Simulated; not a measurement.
# CuBr, revPBE0: a self-consistent calculation at fixed positions

Program: an electronic-structure code (development build), plane waves with its own PAW datasets. The cell matches entry 9008841 of the Crystallography Open Database, at 1.013 times its volume per atom.

## Input

Lengths are in Å, energies in eV and positions fractional. Keys for the starting density, mixing and convergence are left out.

```yaml
crystal:
  lattice:
    - [0.0, 2.85764779, 2.85764779]
    - [2.85764779, 0.0, 2.85764779]
    - [2.85764779, 2.85764779, 0.0]
  atoms:
    - { symbol: Cu, position: [0.0, 0.0, 0.0], spin: 1.0 }
    - { symbol: Br, position: [0.25, 0.25, 0.25] }
kpoints:
  mp_grid: { grid: [3, 3, 3], shift: [0, 0, 0] }
magnetization:
  spin_polarized: true
scf:
  occupations: { method: fermi_dirac }
hamiltonian:
  pseudopotentials: { kind: paw }
  xc: revpbe0
basis:
  ecutwfc: 420
```

## Result

The hybrid ran on the mesh above. Its free energy and density were then corrected to a 6×6×6 mesh, by adding the change that a revPBE run showed between the two meshes.

- Free energy: -9416.3455 eV per cell, -4708.1728 eV per atom (its zero depends on the PAW datasets)
- Valence electrons: 26
- k-points at the start of the run: 4
- Spin: collinear, with every site's spin moment under 0.01 μB

Electrons near each atom are the smooth valence density's integral over a sphere (radii in Å: Cu 1.40, Br 1.40). The spheres may overlap, only waves up to 11 Å⁻¹ are summed, and the values aren't ionic charges.

| Atom | Electrons |
|---|---|
| Cu 1 | 18.48 |
| Br 2 | 6.19 |

Long-wave Fourier components of the smooth valence density, as its integral over the cell times exp(-iG·r), in electrons:

| h k l | d, Å | Re | Im |
|---|---|---|---|
| 0 0 1 | 3.300 | 15.2 | -3.34 |
| 0 1 0 | 3.300 | 15.2 | -3.34 |
| 1 0 0 | 3.300 | 15.2 | -3.34 |
| 1 1 1 | 3.300 | 15.2 | 3.34 |
| 0 1 1 | 2.858 | 11.8 | 0.00 |
| 1 0 1 | 2.858 | 11.8 | 0.00 |
| 1 1 0 | 2.858 | 11.8 | 0.00 |
| 0 1 -1 | 2.021 | 12.4 | 0.00 |
| 1 0 -1 | 2.021 | 12.4 | 0.00 |
| 1 1 2 | 2.021 | 12.4 | 0.00 |
| 1 2 1 | 2.021 | 12.4 | 0.00 |
| 1 -1 0 | 2.021 | 12.4 | 0.00 |
| 2 1 1 | 2.021 | 12.4 | 0.00 |
| 0 1 2 | 1.723 | 10.1 | 0.18 |

This state isn't known to be the ground state.
